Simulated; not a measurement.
# Pb2Tl4Hf2Se8, a composed functional: a self-consistent calculation at fixed positions

Program: an electronic-structure code (development build), plane waves with its own PAW datasets. The cell matches entry 4337052 of the Crystallography Open Database, at 1.043 times its volume per atom.

## Input

Lengths are in Å, energies in eV and positions fractional. Keys for the starting density, mixing and convergence are left out.

```yaml
crystal:
  lattice:
    - [8.08734556, 4.29621216, 0.0]
    - [8.08734556, -4.29621216, 0.0]
    - [2.31666851, 0.0, -6.68223266]
  atoms:
    - { symbol: Pb, position: [0.62245, 0.37755, 0.75] }
    - { symbol: Pb, position: [0.37755, 0.62245, 0.25] }
    - { symbol: Tl, position: [0.62211, 0.87409, 0.77141] }
    - { symbol: Tl, position: [0.12591, 0.37789, 0.72859] }
    - { symbol: Tl, position: [0.37789, 0.12591, 0.22859] }
    - { symbol: Tl, position: [0.87409, 0.62211, 0.27141] }
    - { symbol: Hf, position: [0.12311, 0.87689, 0.75] }
    - { symbol: Hf, position: [0.87689, 0.12311, 0.25] }
    - { symbol: Se, position: [0.20173, 0.99571, 0.99644] }
    - { symbol: Se, position: [0.00429, 0.79827, 0.50356] }
    - { symbol: Se, position: [0.79827, 0.00429, 0.00356] }
    - { symbol: Se, position: [0.99571, 0.20173, 0.49644] }
    - { symbol: Se, position: [0.45103, 0.76643, 0.5331] }
    - { symbol: Se, position: [0.23357, 0.54897, 0.9669] }
    - { symbol: Se, position: [0.54897, 0.23357, 0.4669] }
    - { symbol: Se, position: [0.76643, 0.45103, 0.0331] }
kpoints:
  mp_grid: { grid: [3, 3, 3], shift: [0.0, 0.0, 0.0] }
magnetization:
  spin_polarized: false
scf:
  occupations: { method: gaussian, width: 0.2506 }
  lower_state_search: "off"
hamiltonian:
  pseudopotentials: { kind: paw }
  xc: { exchange: r2scan, correlation: pbe }
basis:
  ecutwfc: 500
```

## Result

- Free energy: -144963.8140 eV per cell, -9060.2384 eV per atom (its zero depends on the PAW datasets)
- Energy extrapolated to zero smearing: -144963.8140 eV per cell
- Valence electrons: 260
- k-points at the start of the run: 10
- Spin: not polarised

Electrons near each atom are the smooth valence density's integral over a sphere (radii in Å: Pb 1.40, Tl 1.40, Hf 1.40, Se 1.40). The spheres may overlap, only waves up to 11 Å⁻¹ are summed, and the values aren't ionic charges.

| Atom | Electrons |
|---|---|
| Pb 1 | 11.83 |
| Pb 2 | 11.83 |
| Tl 3 | 11.15 |
| Tl 4 | 11.15 |
| Tl 5 | 11.15 |
| Tl 6 | 11.15 |
| Hf 7 | 23.70 |
| Hf 8 | 23.70 |
| Se 9 | 15.12 |
| Se 10 | 15.12 |
| Se 11 | 15.12 |
| Se 12 | 15.12 |
| Se 13 | 15.07 |
| Se 14 | 15.07 |
| Se 15 | 15.07 |
| Se 16 | 15.07 |

Long-wave Fourier components of the smooth valence density, as its integral over the cell times exp(-iG·r), in electrons:

| h k l | d, Å | Re | Im |
|---|---|---|---|
| 1 1 0 | 7.641 | 58.3 | 0.00 |
| 0 1 0 | 7.490 | 29.5 | 0.00 |
| 1 0 0 | 7.490 | 29.5 | 0.00 |
| 0 1 1 | 5.439 | -29.8 | 0.00 |
| 1 0 1 | 5.439 | 29.8 | 0.00 |
| 0 1 -1 | 4.631 | 18.2 | 0.00 |
| 1 0 -1 | 4.631 | -18.2 | 0.00 |
| 1 2 0 | 4.382 | 17.7 | 0.00 |
| 2 1 0 | 4.382 | 17.7 | 0.00 |
| 1 -1 0 | 4.296 | -5.56 | 0.00 |
| 1 2 1 | 4.255 | -21.2 | 0.00 |
| 2 1 1 | 4.255 | 21.2 | 0.00 |
| 2 2 0 | 3.821 | 6.31 | 0.00 |
| 0 2 0 | 3.745 | 2.26 | 0.00 |

This state isn't known to be the ground state.
